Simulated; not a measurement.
# Br2Se2O8, r2SCAN: a self-consistent calculation at fixed positions

Program: an electronic-structure code (development build), plane waves with its own PAW datasets. The cell is a known structure type with other elements put in, at an estimated volume. It was generated, and needn't be a real material.

## Input

Lengths are in Å, energies in eV and positions fractional. Keys for the starting density, mixing and convergence are left out.

```yaml
crystal:
  lattice:
    - [-3.245775, 0.0, 3.631309]
    - [0.0, -7.273037, 0.0]
    - [3.245775, 0.0, 3.631309]
  atoms:
    - { symbol: Br, position: [0.654, 0.25, 0.346] }
    - { symbol: Br, position: [0.346, 0.75, 0.654] }
    - { symbol: Se, position: [0.846, 0.75, 0.154] }
    - { symbol: Se, position: [0.154, 0.25, 0.846] }
    - { symbol: O, position: [0.704, 0.92, 0.296] }
    - { symbol: O, position: [0.296, 0.08, 0.704] }
    - { symbol: O, position: [0.704, 0.58, 0.296] }
    - { symbol: O, position: [0.296, 0.42, 0.704] }
    - { symbol: O, position: [0.153, 0.75, 0.193] }
    - { symbol: O, position: [0.193, 0.25, 0.153] }
    - { symbol: O, position: [0.807, 0.75, 0.847] }
    - { symbol: O, position: [0.847, 0.25, 0.807] }
kpoints:
  mp_grid: { grid: [4, 3, 4], shift: [0.0, 0.0, 0.0] }
magnetization:
  spin_polarized: false
scf:
  occupations: { method: cold, width: 0.0801 }
  lower_state_search: "off"
hamiltonian:
  pseudopotentials: { kind: paw }
  xc: r2scan
basis:
  ecutwfc: 500
```

## Result

- Free energy: -21063.8989 eV per cell, -1755.3249 eV per atom (its zero depends on the PAW datasets)
- Energy extrapolated to zero smearing: -21063.8994 eV per cell
- Valence electrons: 94
- k-points at the start of the run: 14
- Spin: not polarised

Electrons near each atom are the smooth valence density's integral over a sphere (radii in Å: Br 1.40, Se 1.40, O 0.95). The spheres may overlap, only waves up to 11 Å⁻¹ are summed, and the values aren't ionic charges.

| Atom | Electrons |
|---|---|
| Br 1 | 5.58 |
| Br 2 | 5.58 |
| Se 3 | 20.33 |
| Se 4 | 20.33 |
| O 5 | 5.91 |
| O 6 | 5.91 |
| O 7 | 5.91 |
| O 8 | 5.91 |
| O 9 | 5.92 |
| O 10 | 5.92 |
| O 11 | 5.92 |
| O 12 | 5.92 |

Long-wave Fourier components of the smooth valence density, as its integral over the cell times exp(-iG·r), in electrons:

| h k l | d, Å | Re | Im |
|---|---|---|---|
| 0 0 1 | 4.840 | 13.3 | 0.00 |
| 1 0 0 | 4.840 | 13.3 | 0.00 |
| 0 1 1 | 4.029 | 24.1 | 0.00 |
| 0 1 -1 | 4.029 | -24.1 | 0.00 |
| 1 1 0 | 4.029 | -24.1 | 0.00 |
| 1 -1 0 | 4.029 | 24.1 | 0.00 |
| 0 2 0 | 3.636 | -39.5 | 0.00 |
| 1 0 1 | 3.631 | 38.7 | 0.00 |
| 1 0 -1 | 3.246 | -7.54 | 0.00 |
| 1 1 -1 | 2.964 | -24.0 | 0.00 |
| 1 -1 -1 | 2.964 | 24.0 | 0.00 |
| 0 2 1 | 2.907 | -19.6 | 0.00 |
| 0 2 -1 | 2.907 | -19.6 | 0.00 |
| 1 2 0 | 2.907 | -19.6 | 0.00 |

This state isn't known to be the ground state.
